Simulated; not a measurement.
# Na2Br8Co3, BLYP +U: a self-consistent calculation at fixed positions

Program: an electronic-structure code (development build), plane waves with its own PAW datasets. The cell is a known structure type with other elements put in, at an estimated volume. It was generated, and needn't be a real material.

## Input

Lengths are in Å, energies in eV and positions fractional. Keys for the starting density, mixing and convergence are left out.

```yaml
crystal:
  lattice:
    - [7.86541102, 0.0, 0.0]
    - [-3.932705, 6.81165102, 0.0]
    - [-3.932705, 2.27055034, 6.88863467]
  atoms:
    - { symbol: Na, position: [0.157, 0.843, 0.471], spin: 0.0 }
    - { symbol: Na, position: [0.843, 0.157, 0.529], spin: 0.0 }
    - { symbol: Br, position: [0.9039, 0.0961, 0.2156], spin: 0.0 }
    - { symbol: Br, position: [0.9039, 0.5922, 0.2156], spin: 0.0 }
    - { symbol: Br, position: [0.4078, 0.0961, 0.2156], spin: 0.0 }
    - { symbol: Br, position: [0.0961, 0.9039, 0.7844], spin: 0.0 }
    - { symbol: Br, position: [0.5922, 0.9039, 0.7844], spin: 0.0 }
    - { symbol: Br, position: [0.0961, 0.4078, 0.7844], spin: 0.0 }
    - { symbol: Co, position: [0.5, 0.0, 0.0], spin: 3.0 }
    - { symbol: Co, position: [0.0, 0.5, 0.0], spin: 3.0 }
    - { symbol: Co, position: [0.5, 0.5, 0.0], spin: 3.0 }
    - { symbol: Br, position: [0.4072, 0.5928, 0.2216], spin: 0.0 }
    - { symbol: Br, position: [0.5928, 0.4072, 0.7784], spin: 0.0 }
kpoints:
  mp_grid: { grid: [3, 3, 3], shift: [0.0, 0.0, 0.0] }
magnetization:
  spin_polarized: true
scf:
  occupations: { method: gaussian, width: 0.2017 }
  lower_state_search: "off"
hamiltonian:
  pseudopotentials: { kind: paw }
  xc: blyp
  hubbard:
    projectors: all-electron-ortho-atomic
    sites: [{ species: Co, l: d, u_eff: 6.59 }]
total_charge: 1
basis:
  ecutwfc: 420
```

## Result

- Free energy: -40748.9877 eV per cell, -3134.5375 eV per atom (its zero depends on the PAW datasets)
- Energy extrapolated to zero smearing: -40748.8909 eV per cell
- Valence electrons: 124
- k-points at the start of the run: 6
- Spin: collinear
- Total spin moment of the cell: about 8.3 μB

Electrons near each atom are the smooth valence density's integral over a sphere (radii in Å: Na 1.40, Br 1.40, Co 1.39). The spheres may overlap, only waves up to 11 Å⁻¹ are summed, and the values aren't ionic charges. The spin moments are the program's own, from other spheres that don't overlap.

| Atom | Electrons | Spin moment, μB |
|---|---|---|
| Na 1 | 8.20 | 0.00 |
| Na 2 | 8.20 | 0.00 |
| Br 3 | 6.04 | -0.02 |
| Br 4 | 6.04 | -0.02 |
| Br 5 | 6.04 | -0.02 |
| Br 6 | 6.04 | -0.02 |
| Br 7 | 6.04 | -0.02 |
| Br 8 | 6.04 | -0.02 |
| Co 9 | 15.68 | 2.76 |
| Co 10 | 15.68 | 2.76 |
| Co 11 | 15.68 | 2.76 |
| Br 12 | 6.01 | -0.01 |
| Br 13 | 6.01 | -0.01 |

Long-wave Fourier components of the smooth valence density, as its integral over the cell times exp(-iG·r), in electrons:

| h k l | d, Å | Re | Im |
|---|---|---|---|
| 0 0 1 | 6.889 | 40.7 | 0.00 |
| 0 1 0 | 6.469 | -6.79 | 0.00 |
| 1 0 0 | 6.469 | -6.79 | 0.00 |
| 1 -1 -1 | 6.469 | -6.79 | 0.00 |
| 0 1 1 | 5.687 | -21.4 | 0.00 |
| 1 0 -1 | 5.687 | -21.4 | 0.00 |
| 1 -1 0 | 5.687 | -21.4 | 0.00 |
| 0 1 -1 | 4.116 | -23.6 | 0.00 |
| 1 -1 -2 | 4.116 | -23.6 | 0.00 |
| 1 0 1 | 4.116 | -23.6 | 0.00 |
| 1 1 0 | 3.933 | 0.85 | 0.00 |
| 1 -2 -1 | 3.933 | 0.85 | 0.00 |
| 2 -1 -1 | 3.933 | 0.85 | 0.00 |
| 0 1 2 | 3.534 | -10.2 | 0.00 |

This state isn't known to be the ground state.
